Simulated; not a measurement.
# B4Fe2Ti4, HSE06: a self-consistent calculation at fixed positions

Program: an electronic-structure code (development build), plane waves with its own PAW datasets. The cell is a known structure type with other elements put in, then strained and with its atoms displaced. It was generated, and needn't be a real material.

## Input

Lengths are in Å, energies in eV and positions fractional. Keys for the starting density, mixing and convergence are left out.

```yaml
crystal:
  lattice:
    - [5.434142, -0.019134, 0.030133]
    - [-0.019134, 5.451361, 0.023825]
    - [0.016745, 0.01324, 3.004635]
  atoms:
    - { symbol: B, position: [0.397271, 0.89348, 0.005178] }
    - { symbol: B, position: [0.108349, 0.393473, 0.995944] }
    - { symbol: B, position: [0.613947, 0.104798, 0.006764] }
    - { symbol: B, position: [0.886383, 0.609425, 0.997102] }
    - { symbol: Fe, position: [0.006888, 0.001889, 0.998482] }
    - { symbol: Fe, position: [0.497367, 0.49818, 0.003115] }
    - { symbol: Ti, position: [0.189372, 0.6797, 0.486568] }
    - { symbol: Ti, position: [0.320441, 0.181085, 0.510441] }
    - { symbol: Ti, position: [0.811938, 0.316912, 0.494942] }
    - { symbol: Ti, position: [0.687725, 0.81184, 0.486423] }
kpoints:
  mp_grid: { grid: [2, 2, 4], shift: [0, 0, 0] }
magnetization:
  spin_polarized: false
scf:
  occupations: { method: methfessel_paxton, width: 0.0379 }
hamiltonian:
  pseudopotentials: { kind: paw }
  xc: hse06
basis:
  ecutwfc: 420
```

## Result

The hybrid ran on the mesh above. Its free energy and density were then corrected to a 4×4×6 mesh, by adding the change that a PBE run showed between the two meshes.

- Free energy: -19583.4667 eV per cell, -1958.3467 eV per atom (its zero depends on the PAW datasets)
- Valence electrons: 92
- k-points at the start of the run: 12
- Spin: not polarised

Electrons near each atom are the smooth valence density's integral over a sphere (radii in Å: B 1.15, Fe 1.40, Ti 1.40). The spheres may overlap, only waves up to 11 Å⁻¹ are summed, and the values aren't ionic charges.

| Atom | Electrons |
|---|---|
| B 1 | 3.59 |
| B 2 | 3.54 |
| B 3 | 3.59 |
| B 4 | 3.55 |
| Fe 5 | 16.66 |
| Fe 6 | 16.72 |
| Ti 7 | 11.88 |
| Ti 8 | 11.90 |
| Ti 9 | 11.89 |
| Ti 10 | 11.93 |

Long-wave Fourier components of the smooth valence density, as its integral over the cell times exp(-iG·r), in electrons:

| h k l | d, Å | Re | Im |
|---|---|---|---|
| 0 1 0 | 5.451 | -0.32 | -0.19 |
| 1 0 0 | 5.434 | -0.65 | -0.48 |
| 1 -1 0 | 3.862 | 15.6 | -0.50 |
| 1 1 0 | 3.835 | 15.5 | -0.22 |
| 0 0 1 | 3.004 | -0.41 | -1.19 |
| 0 2 0 | 2.726 | 4.90 | -0.61 |
| 2 0 0 | 2.717 | 3.88 | -0.06 |
| 1 0 1 | 2.642 | 0.94 | -0.50 |
| 0 1 1 | 2.641 | 1.50 | 0.23 |
| 0 1 -1 | 2.622 | -0.95 | -0.73 |
| 1 0 -1 | 2.617 | -0.27 | -0.83 |
| 1 -2 0 | 2.443 | 14.3 | -1.04 |
| 2 -1 0 | 2.438 | -12.8 | -0.13 |
| 1 2 0 | 2.429 | -13.6 | -1.38 |

This state isn't known to be the ground state.
